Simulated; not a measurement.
# CaNb, PBE: a self-consistent calculation at fixed positions

Program: an electronic-structure code (development build), plane waves with its own PAW datasets. The cell is a known structure type with other elements put in, at an estimated volume. It was generated, and needn't be a real material.

## Input

Lengths are in Å, energies in eV and positions fractional. Keys for the starting density, mixing and convergence are left out.

```yaml
crystal:
  lattice:
    - [0.0, 2.831425, 2.831425]
    - [2.831425, 0.0, 2.831425]
    - [2.831425, 2.831425, 0.0]
  atoms:
    - { symbol: Ca, position: [0.0, 0.0, 0.0] }
    - { symbol: Nb, position: [0.5, 0.5, 0.5] }
kpoints:
  mp_grid: { grid: [6, 6, 6], shift: [0.0, 0.0, 0.0] }
magnetization:
  spin_polarized: false
scf:
  occupations: { method: fermi_dirac }
  lower_state_search: "off"
hamiltonian:
  pseudopotentials: { kind: paw }
  xc: pbe
basis:
  ecutwfc: 420
```

## Result

- Free energy: -6365.2125 eV per cell, -3182.6062 eV per atom (its zero depends on the PAW datasets)
- Energy extrapolated to zero smearing: -6365.1509 eV per cell
- Valence electrons: 23
- k-points at the start of the run: 16
- Spin: not polarised

Electrons near each atom are the smooth valence density's integral over a sphere (radii in Å: Ca 1.40, Nb 1.40). The spheres may overlap, only waves up to 11 Å⁻¹ are summed, and the values aren't ionic charges.

| Atom | Electrons |
|---|---|
| Ca 1 | 8.91 |
| Nb 2 | 11.29 |

Long-wave Fourier components of the smooth valence density, as its integral over the cell times exp(-iG·r), in electrons:

| h k l | d, Å | Re | Im |
|---|---|---|---|
| 0 0 1 | 3.269 | -1.34 | 0.00 |
| 0 1 0 | 3.269 | -1.34 | 0.00 |
| 1 0 0 | 3.269 | -1.34 | 0.00 |
| 1 1 1 | 3.269 | -1.34 | 0.00 |
| 0 1 1 | 2.831 | 11.6 | 0.00 |
| 1 0 1 | 2.831 | 11.6 | 0.00 |
| 1 1 0 | 2.831 | 11.6 | 0.00 |
| 1 2 1 | 2.002 | 7.43 | 0.00 |
| 2 1 1 | 2.002 | 7.43 | 0.00 |
| 0 1 -1 | 2.002 | 7.43 | 0.00 |
| 1 0 -1 | 2.002 | 7.43 | 0.00 |
| 1 1 2 | 2.002 | 7.43 | 0.00 |
| 1 -1 0 | 2.002 | 7.43 | 0.00 |
| 0 1 2 | 1.707 | 0.05 | 0.00 |

This state isn't known to be the ground state.
